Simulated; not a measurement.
# As4Pa2, r2SCAN: a self-consistent calculation at fixed positions

Program: an electronic-structure code (development build), plane waves with its own PAW datasets. The cell matches entry 8000223 of the Crystallography Open Database, at 1.039 times its volume per atom.

## Input

Lengths are in Å, energies in eV and positions fractional. Keys for the starting density, mixing and convergence are left out.

```yaml
crystal:
  lattice:
    - [4.019504, 0.0, 0.0]
    - [0.0, 4.019504, 0.0]
    - [0.0, 0.0, 8.232487]
  atoms:
    - { symbol: As, position: [0.0, 0.5, 0.33] }
    - { symbol: As, position: [0.5, 0.0, 0.67] }
    - { symbol: As, position: [0.0, 0.0, 0.0] }
    - { symbol: As, position: [0.5, 0.5, 0.0] }
    - { symbol: Pa, position: [0.0, 0.5, 0.735] }
    - { symbol: Pa, position: [0.5, 0.0, 0.265] }
kpoints:
  mp_grid: { grid: [5, 5, 3], shift: [0.5, 0.5, 0.0] }
magnetization:
  spin_polarized: false
scf:
  occupations: { method: fermi_dirac }
  lower_state_search: "off"
hamiltonian:
  pseudopotentials: { kind: paw }
  xc: r2scan
basis:
  ecutwfc: 500
```

## Result

- Free energy: -46779.4550 eV per cell, -7796.5758 eV per atom (its zero depends on the PAW datasets)
- Energy extrapolated to zero smearing: -46779.3996 eV per cell
- Valence electrons: 86
- k-points at the start of the run: 12
- Spin: not polarised

Electrons near each atom are the smooth valence density's integral over a sphere (radii in Å: As 1.40, Pa 1.40). The spheres may overlap, only waves up to 11 Å⁻¹ are summed, and the values aren't ionic charges.

| Atom | Electrons |
|---|---|
| As 1 | 14.30 |
| As 2 | 14.30 |
| As 3 | 14.19 |
| As 4 | 14.19 |
| Pa 5 | 9.66 |
| Pa 6 | 9.66 |

Long-wave Fourier components of the smooth valence density, as its integral over the cell times exp(-iG·r), in electrons:

| h k l | d, Å | Re | Im |
|---|---|---|---|
| 0 0 1 | 8.232 | 12.5 | 0.00 |
| 0 0 2 | 4.116 | -3.33 | 0.00 |
| 0 1 1 | 3.612 | 0.00 | 7.48 |
| 0 1 -1 | 3.612 | 0.00 | -7.48 |
| 1 0 1 | 3.612 | 0.00 | -7.48 |
| 1 0 -1 | 3.612 | 0.00 | 7.48 |
| 0 1 2 | 2.876 | 0.00 | -15.2 |
| 0 1 -2 | 2.876 | 0.00 | 15.2 |
| 1 0 2 | 2.876 | 0.00 | 15.2 |
| 1 0 -2 | 2.876 | 0.00 | -15.2 |
| 1 1 0 | 2.842 | -8.28 | 0.00 |
| 1 -1 0 | 2.842 | -8.28 | 0.00 |
| 0 0 3 | 2.744 | 39.8 | 0.00 |
| 1 1 1 | 2.687 | 28.3 | 0.00 |

This state isn't known to be the ground state.
